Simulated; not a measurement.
# Rh4Pr2, PBE: a self-consistent calculation at fixed positions

Program: an electronic-structure code (development build), plane waves with its own PAW datasets. The cell is strained, with displaced atoms. It was generated, and needn't be a real material.

## Input

Lengths are in Å, energies in eV and positions fractional. Keys for the starting density, mixing and convergence are left out.

```yaml
crystal:
  lattice:
    - [0.066662, 3.830632, 3.821607]
    - [3.846132, 0.016445, 3.871824]
    - [3.831568, 3.866285, 0.031009]
  atoms:
    - { symbol: Rh, position: [0.626021, 0.639012, 0.622734], spin: 1.0 }
    - { symbol: Rh, position: [0.134001, 0.633532, 0.613976], spin: -1.0 }
    - { symbol: Rh, position: [0.62263, 0.633325, 0.115393], spin: 1.0 }
    - { symbol: Rh, position: [0.636515, 0.122302, 0.624434], spin: -1.0 }
    - { symbol: Pr, position: [0.994157, 0.988328, 0.011312], spin: 2.0 }
    - { symbol: Pr, position: [0.251347, 0.253063, 0.238369], spin: -2.0 }
kpoints:
  mp_grid: { grid: [4, 4, 4], shift: [0.5, 0.0, 0.0] }
magnetization:
  spin_polarized: true
scf:
  occupations: { method: cold, width: 0.0209 }
hamiltonian:
  pseudopotentials: { kind: paw }
  xc: pbe
basis:
  ecutwfc: 420
```

## Result

- Free energy: -39484.6307 eV per cell, -6580.7718 eV per atom (its zero depends on the PAW datasets)
- Energy extrapolated to zero smearing: -39484.6308 eV per cell
- Valence electrons: 94
- k-points at the start of the run: 32
- Spin: collinear
- Total spin moment of the cell: about 3.5 μB

Electrons near each atom are the smooth valence density's integral over a sphere (radii in Å: Rh 1.40, Pr 1.40). The spheres may overlap, only waves up to 11 Å⁻¹ are summed, and the values aren't ionic charges. The spin moments are the program's own, from other spheres that don't overlap.

| Atom | Electrons | Spin moment, μB |
|---|---|---|
| Rh 1 | 16.31 | -0.20 |
| Rh 2 | 16.33 | -0.18 |
| Rh 3 | 16.32 | -0.20 |
| Rh 4 | 16.31 | -0.21 |
| Pr 5 | 10.54 | 1.98 |
| Pr 6 | 10.53 | 1.99 |

Long-wave Fourier components of the smooth valence density, as its integral over the cell times exp(-iG·r), in electrons:

| h k l | d, Å | Re | Im |
|---|---|---|---|
| 1 1 1 | 4.461 | -11.1 | -10.5 |
| 0 1 0 | 4.436 | -8.83 | 13.3 |
| 0 0 1 | 4.413 | -10.4 | 9.88 |
| 1 0 0 | 4.358 | -10.7 | 11.1 |
| 1 0 1 | 3.840 | -1.88 | -0.76 |
| 1 1 0 | 3.830 | 0.39 | 1.01 |
| 0 1 1 | 3.805 | -1.08 | -0.35 |
| 1 2 1 | 2.729 | 9.63 | 1.46 |
| 1 1 2 | 2.721 | 9.54 | 0.05 |
| 0 1 -1 | 2.719 | 9.38 | -0.97 |
| 2 1 1 | 2.705 | 9.39 | 1.50 |
| 1 -1 0 | 2.684 | 9.26 | 2.21 |
| 1 0 -1 | 2.671 | 9.22 | 0.84 |
| 2 1 2 | 2.323 | 16.3 | -14.5 |

This state isn't known to be the ground state. An open f shell has many self-consistent states, and a run often ends in a higher one.
